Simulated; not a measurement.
# Si2Al2K, r2SCAN: a self-consistent calculation at fixed positions

Program: an electronic-structure code (development build), plane waves with its own PAW datasets. The cell is a known structure type with other elements put in, then strained and with its atoms displaced. It was generated, and needn't be a real material.

## Input

Lengths are in Å, energies in eV and positions fractional. Keys for the starting density, mixing and convergence are left out.

```yaml
crystal:
  lattice:
    - [2.567805, 4.22366, 0.104929]
    - [-2.648796, 4.27042, 0.07094]
    - [0.035462, 0.105938, 5.226075]
  atoms:
    - { symbol: Si, position: [0.331934, 0.332121, 0.099225] }
    - { symbol: Si, position: [0.659806, 0.671102, 0.894779] }
    - { symbol: Al, position: [0.287491, 0.378621, 0.463729] }
    - { symbol: Al, position: [0.671463, 0.65576, 0.533474] }
    - { symbol: K, position: [0.005787, 0.992289, 0.021966] }
kpoints:
  mp_grid: { grid: [4, 4, 4], shift: [0.5, 0.0, 0.5] }
magnetization:
  spin_polarized: false
scf:
  occupations: { method: fermi_dirac }
  lower_state_search: "off"
hamiltonian:
  pseudopotentials: { kind: paw }
  xc: r2scan
basis:
  ecutwfc: 500
```

## Result

- Free energy: -3893.4599 eV per cell, -778.6920 eV per atom (its zero depends on the PAW datasets)
- Energy extrapolated to zero smearing: -3893.4125 eV per cell
- Valence electrons: 23
- k-points at the start of the run: 32
- Spin: not polarised

Electrons near each atom are the smooth valence density's integral over a sphere (radii in Å: Si 1.40, Al 1.40, K 1.40). The spheres may overlap, only waves up to 11 Å⁻¹ are summed, and the values aren't ionic charges.

| Atom | Electrons |
|---|---|
| Si 1 | 3.37 |
| Si 2 | 3.38 |
| Al 3 | 2.33 |
| Al 4 | 2.37 |
| K 5 | 7.98 |

Long-wave Fourier components of the smooth valence density, as its integral over the cell times exp(-iG·r), in electrons:

| h k l | d, Å | Re | Im |
|---|---|---|---|
| 0 0 1 | 5.222 | 7.90 | -0.93 |
| 0 1 0 | 4.482 | 2.52 | 0.55 |
| 1 0 0 | 4.407 | 3.26 | -0.42 |
| 1 1 0 | 4.244 | 2.99 | 0.01 |
| 1 0 1 | 3.424 | 2.75 | -1.10 |
| 0 1 1 | 3.418 | 3.44 | -0.58 |
| 0 1 -1 | 3.385 | 7.26 | 0.85 |
| 1 1 1 | 3.362 | 7.02 | -0.64 |
| 1 0 -1 | 3.314 | 6.74 | 0.67 |
| 1 1 -1 | 3.229 | 3.01 | 0.81 |
| 0 0 2 | 2.611 | 4.38 | -1.20 |
| 1 -1 0 | 2.608 | 5.94 | -0.23 |
| 1 2 0 | 2.507 | 5.45 | 0.23 |
| 2 1 0 | 2.467 | 5.22 | -0.03 |

This state isn't known to be the ground state.
